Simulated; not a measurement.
# Lu2O6B2, RPBE: a self-consistent calculation at fixed positions

Program: an electronic-structure code (development build), plane waves with its own PAW datasets. The cell is a known structure type with other elements put in, at an estimated volume, with no exact symmetry. It was generated, and needn't be a real material.

## Input

Lengths are in Å, energies in eV and positions fractional. Keys for the starting density, mixing and convergence are left out.

```yaml
crystal:
  lattice:
    - [2.36716511, 4.06649438, 0.09335503]
    - [-2.48463228, 4.13431325, 0.00379709]
    - [-2.34701502, 1.46237566, 5.1966395]
  atoms:
    - { symbol: Lu, position: [0.009757, 0.003517, 0.993329] }
    - { symbol: Lu, position: [0.489312, 0.996331, 0.499883] }
    - { symbol: O, position: [0.989649, 0.771102, 0.747746] }
    - { symbol: O, position: [0.240474, 0.220377, 0.754194] }
    - { symbol: O, position: [0.520153, 0.499093, 0.752511] }
    - { symbol: O, position: [0.016776, 0.230274, 0.252317] }
    - { symbol: O, position: [0.758883, 0.754905, 0.261788] }
    - { symbol: O, position: [0.485793, 0.490546, 0.241993] }
    - { symbol: B, position: [0.258606, 0.500906, 0.73404] }
    - { symbol: B, position: [0.733789, 0.511779, 0.244321] }
kpoints:
  mp_grid: { grid: [5, 5, 4], shift: [0.5, 0.0, 0.0] }
magnetization:
  spin_polarized: false
scf:
  occupations: { method: fermi_dirac, width: 0.0607 }
  lower_state_search: "off"
hamiltonian:
  pseudopotentials: { kind: paw }
  xc: rpbe
basis:
  ecutwfc: 420
```

## Result

- Free energy: -33231.3008 eV per cell, -3323.1301 eV per atom (its zero depends on the PAW datasets)
- Energy extrapolated to zero smearing: -33231.3008 eV per cell
- Valence electrons: 92
- k-points at the start of the run: 51
- Spin: not polarised

Electrons near each atom are the smooth valence density's integral over a sphere (radii in Å: Lu 1.40, O 0.95, B 1.15). The spheres may overlap, only waves up to 11 Å⁻¹ are summed, and the values aren't ionic charges.

| Atom | Electrons |
|---|---|
| Lu 1 | 23.23 |
| Lu 2 | 23.15 |
| O 3 | 5.98 |
| O 4 | 6.04 |
| O 5 | 6.10 |
| O 6 | 5.99 |
| O 7 | 6.06 |
| O 8 | 6.11 |
| B 9 | 6.36 |
| B 10 | 6.76 |

Long-wave Fourier components of the smooth valence density, as the integral over the cell of the density times exp(-iG·r), in electrons:

| h k l | d, Å | Re | Im |
|---|---|---|---|
| 0 0 1 | 5.221 | -0.20 | 0.85 |
| 0 1 1 | 4.060 | -0.46 | 0.24 |
| 1 0 0 | 4.029 | 0.43 | -2.54 |
| 1 1 0 | 3.941 | 0.68 | -4.10 |
| 0 1 0 | 3.752 | 27.4 | -0.11 |
| 1 1 1 | 3.668 | 28.3 | 1.17 |
| 1 0 -1 | 3.582 | 26.0 | -1.16 |
| 1 0 1 | 2.904 | 42.8 | 0.58 |
| 0 1 2 | 2.844 | 42.1 | 2.24 |
| 1 1 -1 | 2.797 | 41.6 | -1.11 |
| 0 0 2 | 2.611 | 4.72 | 1.62 |
| 0 1 -1 | 2.542 | -0.08 | -2.42 |
| 1 1 2 | 2.519 | -0.07 | -1.94 |
| 1 0 -2 | 2.442 | 0.07 | -3.48 |

This state isn't known to be the ground state.
